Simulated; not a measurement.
# PdMn3N, HSE06: a self-consistent calculation at fixed positions

Program: an electronic-structure code (development build), plane waves with its own PAW datasets. The cell matches entry 1009045 of the Crystallography Open Database, at 0.970 times its volume per atom.

## Input

Lengths are in Å, energies in eV and positions fractional. Keys for the starting density, mixing and convergence are left out.

```yaml
crystal:
  lattice:
    - [3.93901, 0.0, 0.0]
    - [0.0, 3.93901, 0.0]
    - [0.0, 0.0, 3.93901]
  atoms:
    - { symbol: Pd, position: [0.0, 0.0, 0.0], spin: 1.0 }
    - { symbol: Mn, position: [0.0, 0.5, 0.5], spin: 4.5 }
    - { symbol: Mn, position: [0.5, 0.0, 0.5], spin: 4.5 }
    - { symbol: Mn, position: [0.5, 0.5, 0.0], spin: 4.5 }
    - { symbol: "N", position: [0.5, 0.5, 0.5] }
kpoints:
  mp_grid: { grid: [3, 3, 3], shift: [0, 0, 0] }
magnetization:
  spin_polarized: true
scf:
  occupations: { method: fermi_dirac }
hamiltonian:
  pseudopotentials: { kind: paw }
  xc: hse06
basis:
  ecutwfc: 420
```

## Result

The hybrid ran on the mesh above. Its free energy and density were then corrected to a 5×5×5 mesh, by adding the change that a PBE run showed between the two meshes.

- Free energy: -19055.5997 eV per cell, -3811.1199 eV per atom (its zero depends on the PAW datasets)
- Valence electrons: 68
- Spin: collinear
- Total spin moment of the cell: about 3.9 μB

Electrons near each atom are the smooth valence density's integral over a sphere (radii in Å: Pd 1.40, Mn 1.40, N 1.02). The spheres may overlap, only waves up to 11 Å⁻¹ are summed, and the values aren't ionic charges. The spin moments are the program's own, from other spheres that don't overlap.

| Atom | Electrons | Spin moment, μB |
|---|---|---|
| Pd 1 | 17.50 | 0.06 |
| Mn 2 | 14.74 | -3.47 |
| Mn 3 | 14.75 | 3.50 |
| Mn 4 | 14.75 | 3.50 |
| N 5 | 5.24 | -0.04 |

Long-wave Fourier components of the smooth valence density, as its integral over the cell times exp(-iG·r), in electrons:

| h k l | d, Å | Re | Im |
|---|---|---|---|
| 0 0 1 | 3.939 | -1.90 | 0.00 |
| 0 1 0 | 3.939 | -1.90 | 0.00 |
| 1 0 0 | 3.939 | -1.93 | 0.00 |
| 0 1 1 | 2.785 | 4.31 | 0.00 |
| 0 1 -1 | 2.785 | 4.31 | 0.00 |
| 1 0 1 | 2.785 | 4.31 | 0.00 |
| 1 0 -1 | 2.785 | 4.31 | 0.00 |
| 1 1 0 | 2.785 | 4.31 | 0.00 |
| 1 -1 0 | 2.785 | 4.31 | 0.00 |
| 1 1 1 | 2.274 | 31.6 | 0.00 |
| 1 1 -1 | 2.274 | 31.6 | 0.00 |
| 1 -1 1 | 2.274 | 31.6 | 0.00 |
| 1 -1 -1 | 2.274 | 31.6 | 0.00 |
| 0 0 2 | 1.970 | 31.5 | 0.00 |

This state isn't known to be the ground state.
